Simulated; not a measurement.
# Mo6N10, r2SCAN: a self-consistent calculation at fixed positions

Program: an electronic-structure code (development build), plane waves with its own PAW datasets. The cell is strained, with displaced atoms. It was generated, and needn't be a real material.

## Input

Lengths are in Å, energies in eV and positions fractional. Keys for the starting density, mixing and convergence are left out.

```yaml
crystal:
  lattice:
    - [2.807596, 0.002572, -0.026827]
    - [1.400619, -3.534536, -0.05788]
    - [0.136827, -0.183507, -14.580601]
  atoms:
    - { symbol: Mo, position: [0.289823, 0.396428, 0.895008] }
    - { symbol: Mo, position: [0.680387, 0.597684, 0.402443] }
    - { symbol: Mo, position: [0.701331, 0.606281, 0.104791] }
    - { symbol: Mo, position: [0.286844, 0.397291, 0.601431] }
    - { symbol: Mo, position: [0.003484, 0.962327, 0.756234] }
    - { symbol: Mo, position: [0.012094, 0.032411, 0.240134] }
    - { symbol: "N", position: [0.088745, 0.79003, 0.500243] }
    - { symbol: "N", position: [0.891102, 0.196008, 0.994326] }
    - { symbol: "N", position: [0.911845, 0.205904, 0.507595] }
    - { symbol: "N", position: [0.11507, 0.780217, 0.001334] }
    - { symbol: "N", position: [0.576722, 0.859125, 0.851066] }
    - { symbol: "N", position: [0.421698, 0.155241, 0.357742] }
    - { symbol: "N", position: [0.441185, 0.137103, 0.14278] }
    - { symbol: "N", position: [0.582643, 0.843836, 0.650715] }
    - { symbol: "N", position: [0.317155, 0.402417, 0.755926] }
    - { symbol: "N", position: [0.677031, 0.578183, 0.249281] }
kpoints:
  mp_grid: { grid: [7, 5, 2], shift: [0.0, 0.5, 0.0] }
magnetization:
  spin_polarized: false
scf:
  occupations: { method: fermi_dirac, width: 0.0193 }
  lower_state_search: "off"
hamiltonian:
  pseudopotentials: { kind: paw }
  xc: r2scan
basis:
  ecutwfc: 500
```

## Result

- Free energy: -33656.7238 eV per cell, -2103.5452 eV per atom (its zero depends on the PAW datasets)
- Energy extrapolated to zero smearing: -33656.7221 eV per cell
- Valence electrons: 134
- k-points at the start of the run: 36
- Spin: not polarised

Electrons near each atom are the smooth valence density's integral over a sphere (radii in Å: Mo 1.40, N 1.02). The spheres may overlap, only waves up to 11 Å⁻¹ are summed, and the values aren't ionic charges.

| Atom | Electrons |
|---|---|
| Mo 1 | 13.34 |
| Mo 2 | 13.13 |
| Mo 3 | 13.26 |
| Mo 4 | 13.22 |
| Mo 5 | 13.70 |
| Mo 6 | 13.52 |
| N 7 | 5.22 |
| N 8 | 5.14 |
| N 9 | 5.23 |
| N 10 | 5.17 |
| N 11 | 5.22 |
| N 12 | 4.98 |
| N 13 | 5.21 |
| N 14 | 5.05 |
| N 15 | 5.23 |
| N 16 | 5.19 |

Long-wave Fourier components of the smooth valence density, as its integral over the cell times exp(-iG·r), in electrons:

| h k l | d, Å | Re | Im |
|---|---|---|---|
| 0 0 1 | 14.575 | 1.05 | 0.94 |
| 0 0 2 | 7.288 | -6.29 | -0.59 |
| 0 0 3 | 4.858 | -5.81 | -0.46 |
| 0 0 4 | 3.644 | -3.25 | 0.85 |
| 0 1 0 | 3.535 | -4.58 | 0.01 |
| 0 1 1 | 3.455 | 5.21 | 0.51 |
| 0 1 -1 | 3.416 | -1.89 | 0.06 |
| 0 1 2 | 3.212 | -15.0 | -0.81 |
| 0 1 -2 | 3.150 | -16.4 | 0.68 |
| 0 0 5 | 2.915 | 4.54 | 0.25 |
| 0 1 3 | 2.893 | 11.9 | -0.41 |
| 0 1 -3 | 2.825 | -14.1 | 0.31 |
| 1 0 0 | 2.611 | 1.32 | -0.95 |
| 1 1 0 | 2.607 | 1.67 | -0.38 |

This state isn't known to be the ground state.
